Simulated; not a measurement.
# K2SnCl6, r2SCAN: a self-consistent calculation at fixed positions

Program: an electronic-structure code (development build), plane waves with its own PAW datasets. The cell is strained, with displaced atoms. It was generated, and needn't be a real material.

## Input

Lengths are in Å, energies in eV and positions fractional. Keys for the starting density, mixing and convergence are left out.

```yaml
crystal:
  lattice:
    - [0.099225, 5.023748, 5.038421]
    - [5.266136, 0.044328, 5.093318]
    - [5.261945, 5.074455, 0.048518]
  atoms:
    - { symbol: K, position: [0.231792, 0.254732, 0.277593] }
    - { symbol: K, position: [0.755594, 0.752107, 0.726974] }
    - { symbol: Sn, position: [0.006529, 0.998003, 0.993251] }
    - { symbol: Cl, position: [0.732728, 0.253762, 0.255129] }
    - { symbol: Cl, position: [0.235266, 0.755236, 0.26275] }
    - { symbol: Cl, position: [0.247447, 0.77274, 0.727259] }
    - { symbol: Cl, position: [0.73837, 0.247896, 0.740578] }
    - { symbol: Cl, position: [0.240141, 0.228413, 0.755376] }
    - { symbol: Cl, position: [0.73227, 0.761965, 0.262686] }
kpoints:
  mp_grid: { grid: [3, 3, 3], shift: [0.0, 0.5, 0.5] }
magnetization:
  spin_polarized: false
scf:
  occupations: { method: gaussian, width: 0.1864 }
  lower_state_search: "off"
hamiltonian:
  pseudopotentials: { kind: paw }
  xc: r2scan
basis:
  ecutwfc: 500
```

## Result

- Free energy: -15639.5236 eV per cell, -1737.7248 eV per atom (its zero depends on the PAW datasets)
- Energy extrapolated to zero smearing: -15639.5236 eV per cell
- Valence electrons: 74
- k-points at the start of the run: 14
- Spin: not polarised

Electrons near each atom are the smooth valence density's integral over a sphere (radii in Å: K 1.40, Sn 1.40, Cl 1.28). The spheres may overlap, only waves up to 11 Å⁻¹ are summed, and the values aren't ionic charges.

| Atom | Electrons |
|---|---|
| K 1 | 7.77 |
| K 2 | 7.77 |
| Sn 3 | 12.03 |
| Cl 4 | 6.17 |
| Cl 5 | 6.19 |
| Cl 6 | 6.19 |
| Cl 7 | 6.17 |
| Cl 8 | 6.25 |
| Cl 9 | 6.17 |

Long-wave Fourier components of the smooth valence density, as the integral over the cell of the density times exp(-iG·r), in electrons:

| h k l | d, Å | Re | Im |
|---|---|---|---|
| 1 1 1 | 5.952 | 13.5 | 0.23 |
| 0 1 0 | 5.885 | 13.7 | 0.09 |
| 0 0 1 | 5.879 | 7.09 | 0.43 |
| 1 0 0 | 5.802 | 11.9 | -0.35 |
| 0 1 1 | 5.213 | 8.25 | 0.90 |
| 1 1 0 | 5.041 | 8.23 | -1.28 |
| 1 0 1 | 5.026 | 8.08 | 0.49 |
| 1 2 1 | 3.661 | 12.1 | 0.15 |
| 1 1 2 | 3.652 | 11.6 | -0.83 |
| 1 0 -1 | 3.588 | 11.5 | -0.68 |
| 1 -1 0 | 3.585 | 11.8 | -1.40 |
| 0 1 -1 | 3.562 | 11.6 | -2.29 |
| 2 1 1 | 3.557 | 12.0 | -1.45 |
| 1 2 2 | 3.157 | 6.10 | 0.66 |

This state isn't known to be the ground state.
